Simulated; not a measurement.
# Ga2Co2Er, PBE +U: a self-consistent calculation at fixed positions

Program: an electronic-structure code (development build), plane waves with its own PAW datasets. The cell is a known structure type with other elements put in, at an estimated volume. It was generated, and needn't be a real material.

## Input

Lengths are in Å, energies in eV and positions fractional. Keys for the starting density, mixing and convergence are left out.

```yaml
crystal:
  lattice:
    - [0.0, 3.98629829, 0.0]
    - [3.98629829, 0.0, 0.0]
    - [1.99314914, 1.99314914, -5.38653813]
  atoms:
    - { symbol: Ga, position: [0.375, 0.375, 0.25], spin: 0.0 }
    - { symbol: Ga, position: [0.625, 0.625, 0.75], spin: 0.0 }
    - { symbol: Co, position: [0.75, 0.25, 0.5], spin: 3.0 }
    - { symbol: Co, position: [0.25, 0.75, 0.5], spin: -3.0 }
    - { symbol: Er, position: [0.0, 0.0, 0.0], spin: 3.0 }
kpoints:
  mp_grid: { grid: [5, 5, 4], shift: [0.0, 0.0, 0.5] }
magnetization:
  spin_polarized: true
scf:
  occupations: { method: fermi_dirac, width: 0.0478 }
hamiltonian:
  pseudopotentials: { kind: paw }
  xc: pbe
  hubbard:
    projectors: all-electron-ortho-atomic
    sites: [{ species: Co, l: d, u_eff: 3.85 }]
basis:
  ecutwfc: 420
```

## Result

- Free energy: -29902.6541 eV per cell, -5980.5308 eV per atom (its zero depends on the PAW datasets)
- Energy extrapolated to zero smearing: -29902.6204 eV per cell
- Valence electrons: 82
- k-points at the start of the run: 50 (the crystal's symmetry wasn't imposed)
- Spin: collinear
- Total spin moment of the cell: about 2.5 μB

Electrons near each atom are the smooth valence density's integral over a sphere (radii in Å: Ga 1.40, Co 1.39, Er 1.40). The spheres may overlap, only waves up to 11 Å⁻¹ are summed, and the values aren't ionic charges. The spin moments are the program's own, from other spheres that don't overlap.

| Atom | Electrons | Spin moment, μB |
|---|---|---|
| Ga 1 | 12.36 | -0.01 |
| Ga 2 | 12.36 | -0.01 |
| Co 3 | 16.57 | 1.77 |
| Co 4 | 16.56 | -1.79 |
| Er 5 | 19.84 | 2.57 |

Long-wave Fourier components of the smooth valence density, as its integral over the cell times exp(-iG·r), in electrons:

| h k l | d, Å | Re | Im |
|---|---|---|---|
| 0 0 1 | 5.386 | -11.8 | 0.00 |
| 0 1 0 | 3.739 | 2.05 | 0.00 |
| 1 0 0 | 3.739 | 2.05 | 0.00 |
| 0 1 1 | 3.739 | 2.05 | 0.00 |
| 1 0 1 | 3.739 | 2.05 | 0.00 |
| 1 1 1 | 2.819 | 7.05 | 0.00 |
| 1 -1 0 | 2.819 | 7.05 | 0.00 |
| 0 0 2 | 2.693 | 20.0 | 0.00 |
| 0 1 -1 | 2.668 | 25.3 | 0.00 |
| 1 0 -1 | 2.668 | 25.3 | 0.00 |
| 0 1 2 | 2.668 | 25.3 | 0.00 |
| 1 0 2 | 2.668 | 25.3 | 0.00 |
| 1 1 0 | 2.498 | 35.2 | 0.00 |
| 1 -1 1 | 2.498 | 35.2 | 0.00 |

This state isn't known to be the ground state. An open f shell has many self-consistent states, and a run often ends in a higher one.
